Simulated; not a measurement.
# Se4CrCu2, r2SCAN with spin-orbit coupling: a self-consistent calculation at fixed positions

Program: an electronic-structure code (development build), plane waves with its own PAW datasets. The cell is a known structure type with other elements put in, at an estimated volume. It was generated, and needn't be a real material.

## Input

Lengths are in Å, energies in eV and positions fractional. Keys for the starting density, mixing and convergence are left out.

```yaml
crystal:
  lattice:
    - [0.0, 3.399437, 0.0]
    - [3.88111, -1.699718, 5.365993]
    - [2.969522, 0.0, -5.365993]
  atoms:
    - { symbol: Se, position: [0.6353, 0.2706, 0.9746] }
    - { symbol: Se, position: [0.3647, 0.7294, 0.0254] }
    - { symbol: Cr, position: [0.0, 0.0, 0.0], spin: 3, spin_axis: [0.4842, 0.0, -0.87496] }
    - { symbol: Se, position: [0.899, 0.798, 0.554] }
    - { symbol: Se, position: [0.101, 0.202, 0.446] }
    - { symbol: Cu, position: [0.2575, 0.515, 0.32], spin: 1, spin_axis: [0.4842, 0.0, -0.87496] }
    - { symbol: Cu, position: [0.7425, 0.485, 0.68], spin: 1, spin_axis: [0.4842, 0.0, -0.87496] }
kpoints:
  mp_grid: { grid: [6, 3, 3], shift: [0.0, 0.5, 0.0] }
magnetization:
  noncollinear: true
  spin_orbit: true
scf:
  occupations: { method: fermi_dirac, width: 0.1035 }
hamiltonian:
  pseudopotentials: { kind: paw_fr }
  xc: r2scan
basis:
  ecutwfc: 500
```

## Result

- Free energy: -38542.0690 eV per cell, -5506.0099 eV per atom (its zero depends on the PAW datasets)
- Energy extrapolated to zero smearing: -38542.0058 eV per cell
- Valence electrons: 116
- k-points at the start of the run: 28
- Spin: spinor wavefunctions
- Total spin moment of the cell: about (0.9, 0.0, -1.7) μB

Electrons near each atom are the smooth valence density's integral over a sphere (radii in Å: Se 1.40, Cr 1.40, Cu 1.40). The spheres may overlap, only waves up to 11 Å⁻¹ are summed, and the values aren't ionic charges. The spin moments are the program's own, under a smooth weight round each atom that overlaps its neighbours', so an atom can show some of a neighbour's spin and they needn't add up to the total.

| Atom | Electrons | Spin moment (x, y, z), μB |
|---|---|---|
| Se 1 | 15.09 | -0.05, 0.00, 0.09 |
| Se 2 | 15.09 | -0.05, 0.00, 0.09 |
| Cr 3 | 13.40 | 1.23, 0.00, -2.23 |
| Se 4 | 15.06 | -0.05, 0.00, 0.10 |
| Se 5 | 15.06 | -0.05, 0.00, 0.10 |
| Cu 6 | 18.50 | -0.06, 0.00, 0.11 |
| Cu 7 | 18.50 | -0.06, 0.00, 0.11 |

Long-wave Fourier components of the smooth valence density, as its integral over the cell times exp(-iG·r), in electrons:

| h k l | d, Å | Re | Im |
|---|---|---|---|
| 0 1 0 | 5.994 | -17.7 | 0.00 |
| 0 0 1 | 5.551 | -1.35 | 0.00 |
| 0 1 -1 | 5.366 | 16.9 | 0.00 |
| 0 1 1 | 3.413 | 12.4 | 0.00 |
| 0 2 -1 | 3.285 | 3.50 | 0.00 |
| 1 0 0 | 3.271 | 11.7 | 0.00 |
| 1 -1 0 | 3.271 | 11.7 | 0.00 |
| 0 1 -2 | 3.064 | 12.5 | 0.00 |
| 0 2 0 | 2.997 | -1.08 | 0.00 |
| 1 0 -1 | 2.973 | 12.4 | 0.00 |
| 1 -1 1 | 2.973 | 12.4 | 0.00 |
| 0 0 2 | 2.775 | 26.7 | 0.00 |
| 1 0 1 | 2.685 | -50.5 | 0.00 |
| 1 -1 -1 | 2.685 | -50.5 | 0.00 |

This state isn't known to be the ground state.
